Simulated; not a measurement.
# LuNiI6, PBE with spin-orbit coupling: a self-consistent calculation at fixed positions

Program: an electronic-structure code (development build), plane waves with its own PAW datasets. The cell is a known structure type with other elements put in, at an estimated volume. It was generated, and needn't be a real material.

## Input

Lengths are in Å, energies in eV and positions fractional. Keys for the starting density, mixing and convergence are left out.

```yaml
crystal:
  lattice:
    - [4.878225, 2.816448, 3.059987]
    - [-4.878225, 2.816448, 3.059987]
    - [0.0, -5.632895, 3.059987]
  atoms:
    - { symbol: Lu, position: [0.5, 0.5, 0.5] }
    - { symbol: Ni, position: [0.0, 0.0, 0.0], spin: 2, spin_axis: [0.0, -0.87871, 0.47735] }
    - { symbol: I, position: [0.276, 0.916, 0.276] }
    - { symbol: I, position: [0.276, 0.276, 0.916] }
    - { symbol: I, position: [0.916, 0.276, 0.276] }
    - { symbol: I, position: [0.724, 0.084, 0.724] }
    - { symbol: I, position: [0.084, 0.724, 0.724] }
    - { symbol: I, position: [0.724, 0.724, 0.084] }
kpoints:
  mp_grid: { grid: [3, 3, 3], shift: [0.0, 0.0, 0.0] }
magnetization:
  noncollinear: true
  spin_orbit: true
scf:
  occupations: { method: fermi_dirac, width: 0.0613 }
hamiltonian:
  pseudopotentials: { kind: paw_fr }
  xc: pbe
basis:
  ecutwfc: 420
```

## Result

- Free energy: -65686.1303 eV per cell, -8210.7663 eV per atom (its zero depends on the PAW datasets)
- Energy extrapolated to zero smearing: -65686.1000 eV per cell
- Valence electrons: 145
- k-points at the start of the run: 10
- Spin: spinor wavefunctions, with every site's spin moment under 0.01 μB

Electrons near each atom are the smooth valence density's integral over a sphere (radii in Å: Lu 1.40, Ni 1.38, I 1.40). The spheres may overlap, only waves up to 11 Å⁻¹ are summed, and the values aren't ionic charges.

| Atom | Electrons |
|---|---|
| Lu 1 | 22.42 |
| Ni 2 | 18.10 |
| I 3 | 15.11 |
| I 4 | 15.11 |
| I 5 | 15.11 |
| I 6 | 15.11 |
| I 7 | 15.11 |
| I 8 | 15.11 |

Long-wave Fourier components of the smooth valence density, as its integral over the cell times exp(-iG·r), in electrons:

| h k l | d, Å | Re | Im |
|---|---|---|---|
| 0 0 1 | 6.217 | 10.5 | 0.00 |
| 0 1 0 | 6.217 | 10.5 | 0.00 |
| 1 0 0 | 6.217 | 10.5 | 0.00 |
| 0 1 -1 | 4.878 | 29.1 | 0.00 |
| 1 0 -1 | 4.878 | 29.1 | 0.00 |
| 1 -1 0 | 4.878 | 29.1 | 0.00 |
| 1 1 0 | 4.033 | 28.7 | 0.00 |
| 0 1 1 | 4.033 | 28.7 | 0.00 |
| 1 0 1 | 4.033 | 28.7 | 0.00 |
| 1 1 -1 | 3.838 | 21.7 | 0.00 |
| 1 -1 1 | 3.838 | 21.7 | 0.00 |
| 1 -1 -1 | 3.838 | 21.7 | 0.00 |
| 0 0 2 | 3.108 | 2.03 | 0.00 |
| 0 2 0 | 3.108 | 2.03 | 0.00 |

This state isn't known to be the ground state.
